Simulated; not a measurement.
# Li4Fe2Si2O8, a composed functional: a self-consistent calculation at fixed positions

Program: an electronic-structure code (development build), plane waves with its own PAW datasets. The cell is strained, with displaced atoms. It was generated, and needn't be a real material.

## Input

Lengths are in Å, energies in eV and positions fractional. Keys for the starting density, mixing and convergence are left out.

```yaml
crystal:
  lattice:
    - [6.423865, -0.018026, 0.040635]
    - [-0.015367, 5.38113, 0.002054]
    - [0.032185, 0.001908, 4.890298]
  atoms:
    - { symbol: Li, position: [0.218719, 0.321997, 0.002729] }
    - { symbol: Li, position: [0.25674, 0.683358, 0.507059] }
    - { symbol: Li, position: [0.755233, 0.313889, 0.005653] }
    - { symbol: Li, position: [0.729174, 0.656523, 0.498882] }
    - { symbol: Fe, position: [0.483537, 0.806911, 0.011545] }
    - { symbol: Fe, position: [0.989602, 0.199276, 0.490277] }
    - { symbol: Si, position: [0.997145, 0.833339, 0.0203] }
    - { symbol: Si, position: [0.507067, 0.184918, 0.547831] }
    - { symbol: O, position: [0.229955, 0.673394, 0.884917] }
    - { symbol: O, position: [0.254333, 0.315023, 0.445006] }
    - { symbol: O, position: [0.758367, 0.667074, 0.890246] }
    - { symbol: O, position: [0.721452, 0.30332, 0.39209] }
    - { symbol: O, position: [0.012159, 0.116465, 0.912793] }
    - { symbol: O, position: [0.496574, 0.844031, 0.399222] }
    - { symbol: O, position: [0.493226, 0.176628, 0.84369] }
    - { symbol: O, position: [0.014608, 0.831255, 0.334664] }
kpoints:
  mp_grid: { grid: [3, 4, 4], shift: [0.0, 0.0, 0.5] }
magnetization:
  spin_polarized: false
scf:
  occupations: { method: fermi_dirac, width: 0.0169 }
  lower_state_search: "off"
hamiltonian:
  pseudopotentials: { kind: paw }
  xc:
    exchange: { pbe: { weight: 1.0, kappa: 0.591, mu: 0.1328 } }
    correlation: { pbe: { weight: 1.0, beta: 0.0482 } }
total_charge: 1
basis:
  ecutwfc: 420
```

## Result

- Free energy: -15458.4673 eV per cell, -966.1542 eV per atom (its zero depends on the PAW datasets)
- Energy extrapolated to zero smearing: -15458.4575 eV per cell
- Valence electrons: 99
- k-points at the start of the run: 24
- Spin: not polarised

Electrons near each atom are the smooth valence density's integral over a sphere (radii in Å: Li 1.40, Fe 1.40, Si 1.40, O 0.95). The spheres may overlap, only waves up to 11 Å⁻¹ are summed, and the values aren't ionic charges.

| Atom | Electrons |
|---|---|
| Li 1 | 3.67 |
| Li 2 | 4.04 |
| Li 3 | 3.60 |
| Li 4 | 3.63 |
| Fe 5 | 15.81 |
| Fe 6 | 15.93 |
| Si 7 | 6.20 |
| Si 8 | 6.27 |
| O 9 | 5.68 |
| O 10 | 5.68 |
| O 11 | 5.62 |
| O 12 | 5.78 |
| O 13 | 5.79 |
| O 14 | 5.64 |
| O 15 | 5.90 |
| O 16 | 5.81 |

Long-wave Fourier components of the smooth valence density, as its integral over the cell times exp(-iG·r), in electrons:

| h k l | d, Å | Re | Im |
|---|---|---|---|
| 1 0 0 | 6.423 | 0.02 | -1.75 |
| 0 1 0 | 5.381 | 10.3 | -0.28 |
| 0 0 1 | 4.890 | -0.49 | -0.21 |
| 1 -1 0 | 4.136 | -1.71 | 17.9 |
| 1 1 0 | 4.113 | 3.42 | -19.7 |
| 1 0 1 | 3.915 | -15.2 | -3.56 |
| 1 0 -1 | 3.867 | -18.3 | 1.10 |
| 0 1 1 | 3.620 | 3.40 | 20.1 |
| 0 1 -1 | 3.617 | -0.78 | 23.8 |
| 2 0 0 | 3.212 | 17.9 | -0.17 |
| 1 -1 1 | 3.170 | -3.33 | -0.92 |
| 1 1 1 | 3.162 | -7.25 | -3.34 |
| 1 -1 -1 | 3.146 | -7.10 | -2.72 |
| 1 1 -1 | 3.134 | -2.08 | 2.18 |

This state isn't known to be the ground state.
